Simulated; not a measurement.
# Pt4Os2, r2SCAN: a self-consistent calculation at fixed positions

Program: an electronic-structure code (development build), plane waves with its own PAW datasets. The cell is a known structure type with other elements put in, then strained and with its atoms displaced. It was generated, and needn't be a real material.

## Input

Lengths are in Å, energies in eV and positions fractional. Keys for the starting density, mixing and convergence are left out.

```yaml
crystal:
  lattice:
    - [0.065639, 3.679863, 3.565179]
    - [3.565182, 0.030723, 3.600095]
    - [3.471331, 3.620929, 0.124573]
  atoms:
    - { symbol: Pt, position: [0.535356, 0.657827, 0.640368] }
    - { symbol: Pt, position: [0.15771, 0.610271, 0.592226] }
    - { symbol: Pt, position: [0.628402, 0.607342, 0.035396] }
    - { symbol: Pt, position: [0.62765, 0.117728, 0.659973] }
    - { symbol: Os, position: [0.994245, 0.037599, 0.971794] }
    - { symbol: Os, position: [0.214837, 0.268657, 0.240315] }
kpoints:
  mp_grid: { grid: [5, 4, 5], shift: [0.5, 0.0, 0.0] }
magnetization:
  spin_polarized: false
scf:
  occupations: { method: gaussian, width: 0.0253 }
  lower_state_search: "off"
hamiltonian:
  pseudopotentials: { kind: paw }
  xc: r2scan
basis:
  ecutwfc: 500
```

## Result

- Free energy: -72932.8815 eV per cell, -12155.4803 eV per atom (its zero depends on the PAW datasets)
- Energy extrapolated to zero smearing: -72932.8801 eV per cell
- Valence electrons: 104
- k-points at the start of the run: 51
- Spin: not polarised

Electrons near each atom are the smooth valence density's integral over a sphere (radii in Å: Pt 1.40, Os 1.40). The spheres may overlap, only waves up to 11 Å⁻¹ are summed, and the values aren't ionic charges.

| Atom | Electrons |
|---|---|
| Pt 1 | 18.03 |
| Pt 2 | 17.80 |
| Pt 3 | 18.04 |
| Pt 4 | 17.63 |
| Os 5 | 14.67 |
| Os 6 | 14.61 |

Long-wave Fourier components of the smooth valence density, as its integral over the cell times exp(-iG·r), in electrons:

| h k l | d, Å | Re | Im |
|---|---|---|---|
| 1 1 1 | 4.179 | -5.19 | -8.59 |
| 0 1 0 | 4.133 | -8.48 | 5.04 |
| 1 0 0 | 4.073 | -10.4 | 0.23 |
| 0 0 1 | 3.985 | -1.81 | 16.5 |
| 1 0 1 | 3.634 | -3.61 | -0.81 |
| 1 1 0 | 3.517 | 6.29 | -2.42 |
| 0 1 1 | 3.483 | -5.57 | -1.78 |
| 2 1 1 | 2.560 | 15.4 | 0.71 |
| 1 2 1 | 2.533 | 12.0 | 7.19 |
| 1 -1 0 | 2.526 | 11.8 | 12.8 |
| 1 1 2 | 2.503 | 19.1 | -8.04 |
| 0 1 -1 | 2.496 | 14.8 | -4.64 |
| 1 0 -1 | 2.420 | 13.9 | 15.3 |
| 2 1 2 | 2.196 | 25.9 | 0.48 |

This state isn't known to be the ground state.
